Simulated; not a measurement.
# Pb4Te4Au6, r2SCAN: a self-consistent calculation at fixed positions

Program: an electronic-structure code (development build), plane waves with its own PAW datasets. The cell is a known structure type with other elements put in, then strained and with its atoms displaced. It was generated, and needn't be a real material.

## Input

Lengths are in Å, energies in eV and positions fractional. Keys for the starting density, mixing and convergence are left out.

```yaml
crystal:
  lattice:
    - [8.890691, 0.104488, 0.16881]
    - [0.072155, 6.174794, 0.039299]
    - [0.124017, 0.041809, 6.332778]
  atoms:
    - { symbol: Pb, position: [0.249736, 0.749765, 0.800132] }
    - { symbol: Pb, position: [0.746117, 0.238144, 0.192475] }
    - { symbol: Pb, position: [0.245458, 0.245209, 0.263346] }
    - { symbol: Pb, position: [0.754591, 0.7486, 0.741881] }
    - { symbol: Te, position: [0.959025, 0.254915, 0.658444] }
    - { symbol: Te, position: [0.540051, 0.252342, 0.683923] }
    - { symbol: Te, position: [0.458502, 0.750056, 0.342567] }
    - { symbol: Te, position: [0.038869, 0.749671, 0.341485] }
    - { symbol: Au, position: [0.259614, 0.24249, 0.78065] }
    - { symbol: Au, position: [0.748692, 0.745867, 0.212191] }
    - { symbol: Au, position: [0.001055, 0.999044, 0.008734] }
    - { symbol: Au, position: [0.496209, 0.498239, 0.986687] }
    - { symbol: Au, position: [0.489737, 0.011483, 0.005983] }
    - { symbol: Au, position: [0.008619, 0.507646, 0.002133] }
kpoints:
  mp_grid: { grid: [2, 3, 3], shift: [0.5, 0.0, 0.0] }
magnetization:
  spin_polarized: false
scf:
  occupations: { method: fermi_dirac, width: 0.0399 }
  lower_state_search: "off"
hamiltonian:
  pseudopotentials: { kind: paw }
  xc: r2scan
basis:
  ecutwfc: 500
```

## Result

- Free energy: -154643.2239 eV per cell, -11045.9446 eV per atom (its zero depends on the PAW datasets)
- Energy extrapolated to zero smearing: -154643.2100 eV per cell
- Valence electrons: 234
- k-points at the start of the run: 9
- Spin: not polarised

Electrons near each atom are the smooth valence density's integral over a sphere (radii in Å: Pb 1.40, Te 1.40, Au 1.40). The spheres may overlap, only waves up to 11 Å⁻¹ are summed, and the values aren't ionic charges.

| Atom | Electrons |
|---|---|
| Pb 1 | 12.01 |
| Pb 2 | 11.98 |
| Pb 3 | 11.91 |
| Pb 4 | 11.90 |
| Te 5 | 14.10 |
| Te 6 | 14.33 |
| Te 7 | 14.15 |
| Te 8 | 14.17 |
| Au 9 | 17.97 |
| Au 10 | 17.93 |
| Au 11 | 17.97 |
| Au 12 | 18.03 |
| Au 13 | 18.03 |
| Au 14 | 17.95 |

Long-wave Fourier components of the smooth valence density, as its integral over the cell times exp(-iG·r), in electrons:

| h k l | d, Å | Re | Im |
|---|---|---|---|
| 1 0 0 | 8.884 | -0.69 | -2.58 |
| 0 0 1 | 6.329 | 52.6 | 1.08 |
| 0 1 0 | 6.173 | 0.78 | -0.39 |
| 1 0 1 | 5.251 | 16.9 | -3.83 |
| 1 1 0 | 5.125 | -19.0 | 2.56 |
| 1 0 -1 | 5.064 | -20.8 | 3.01 |
| 1 -1 0 | 5.016 | 18.5 | -4.11 |
| 0 1 1 | 4.447 | 32.4 | -4.59 |
| 2 0 0 | 4.442 | 32.0 | 2.35 |
| 0 1 -1 | 4.392 | -31.1 | 1.27 |
| 1 1 1 | 4.047 | -5.58 | 5.39 |
| 1 -1 1 | 3.953 | 7.44 | -2.89 |
| 1 1 -1 | 3.921 | -3.06 | 2.68 |
| 1 -1 -1 | 3.909 | 1.77 | -4.16 |

This state isn't known to be the ground state.
